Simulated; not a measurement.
# Si3Ta4Rh4, r2SCAN: a self-consistent calculation at fixed positions

Program: an electronic-structure code (development build), plane waves with its own PAW datasets. The cell is a crystal's, with a point defect. It was generated, and needn't be a real material.

## Input

Lengths are in Å, energies in eV and positions fractional. Keys for the starting density, mixing and convergence are left out.

```yaml
crystal:
  lattice:
    - [6.186111, 0.051156, -0.082277]
    - [0.03011, 3.856279, 0.03375]
    - [-0.094323, 0.065734, 7.238775]
  atoms:
    - { symbol: Si, position: [0.794929, 0.230633, 0.60246] }
    - { symbol: Si, position: [0.694332, 0.768953, 0.159276] }
    - { symbol: Si, position: [0.265658, 0.238511, 0.877228] }
    - { symbol: Ta, position: [0.026521, 0.263435, 0.13742] }
    - { symbol: Ta, position: [0.505944, 0.718453, 0.636948] }
    - { symbol: Ta, position: [0.516438, 0.288599, 0.320524] }
    - { symbol: Ta, position: [0.993491, 0.748145, 0.815204] }
    - { symbol: Rh, position: [0.162148, 0.192091, 0.60114] }
    - { symbol: Rh, position: [0.341339, 0.741869, 0.052878] }
    - { symbol: Rh, position: [0.677361, 0.220993, 0.942272] }
    - { symbol: Rh, position: [0.860277, 0.737644, 0.42392] }
kpoints:
  mp_grid: { grid: [3, 5, 3], shift: [0.0, 0.0, 0.5] }
magnetization:
  spin_polarized: false
scf:
  occupations: { method: fermi_dirac }
  lower_state_search: "off"
hamiltonian:
  pseudopotentials: { kind: paw }
  xc: r2scan
basis:
  ecutwfc: 500
```

## Result

- Free energy: -67358.8803 eV per cell, -6123.5346 eV per atom (its zero depends on the PAW datasets)
- Energy extrapolated to zero smearing: -67358.7490 eV per cell
- Valence electrons: 132
- k-points at the start of the run: 23
- Spin: not polarised

Electrons near each atom are the smooth valence density's integral over a sphere (radii in Å: Si 1.40, Ta 1.40, Rh 1.40). The spheres may overlap, only waves up to 11 Å⁻¹ are summed, and the values aren't ionic charges.

| Atom | Electrons |
|---|---|
| Si 1 | 4.26 |
| Si 2 | 4.47 |
| Si 3 | 4.64 |
| Ta 4 | 11.18 |
| Ta 5 | 11.08 |
| Ta 6 | 11.23 |
| Ta 7 | 11.32 |
| Rh 8 | 16.80 |
| Rh 9 | 16.74 |
| Rh 10 | 16.60 |
| Rh 11 | 16.77 |

Long-wave Fourier components of the smooth valence density, as its integral over the cell times exp(-iG·r), in electrons:

| h k l | d, Å | Re | Im |
|---|---|---|---|
| 0 0 1 | 7.236 | 4.00 | 4.12 |
| 1 0 0 | 6.184 | 2.14 | 2.48 |
| 1 0 -1 | 4.764 | -12.5 | -7.84 |
| 1 0 1 | 4.641 | -2.52 | 1.28 |
| 0 1 0 | 3.855 | 1.30 | -0.74 |
| 0 0 2 | 3.618 | 16.6 | -6.29 |
| 0 1 1 | 3.429 | -1.20 | 0.93 |
| 0 1 -1 | 3.377 | 1.58 | -8.76 |
| 1 1 0 | 3.296 | 2.98 | -2.00 |
| 1 -1 0 | 3.248 | 3.90 | -1.51 |
| 1 0 -2 | 3.160 | 24.0 | 1.06 |
| 2 0 0 | 3.092 | 5.01 | -1.34 |
| 1 0 2 | 3.087 | -29.1 | 1.99 |
| 1 1 1 | 3.001 | 28.2 | 2.82 |

This state isn't known to be the ground state.
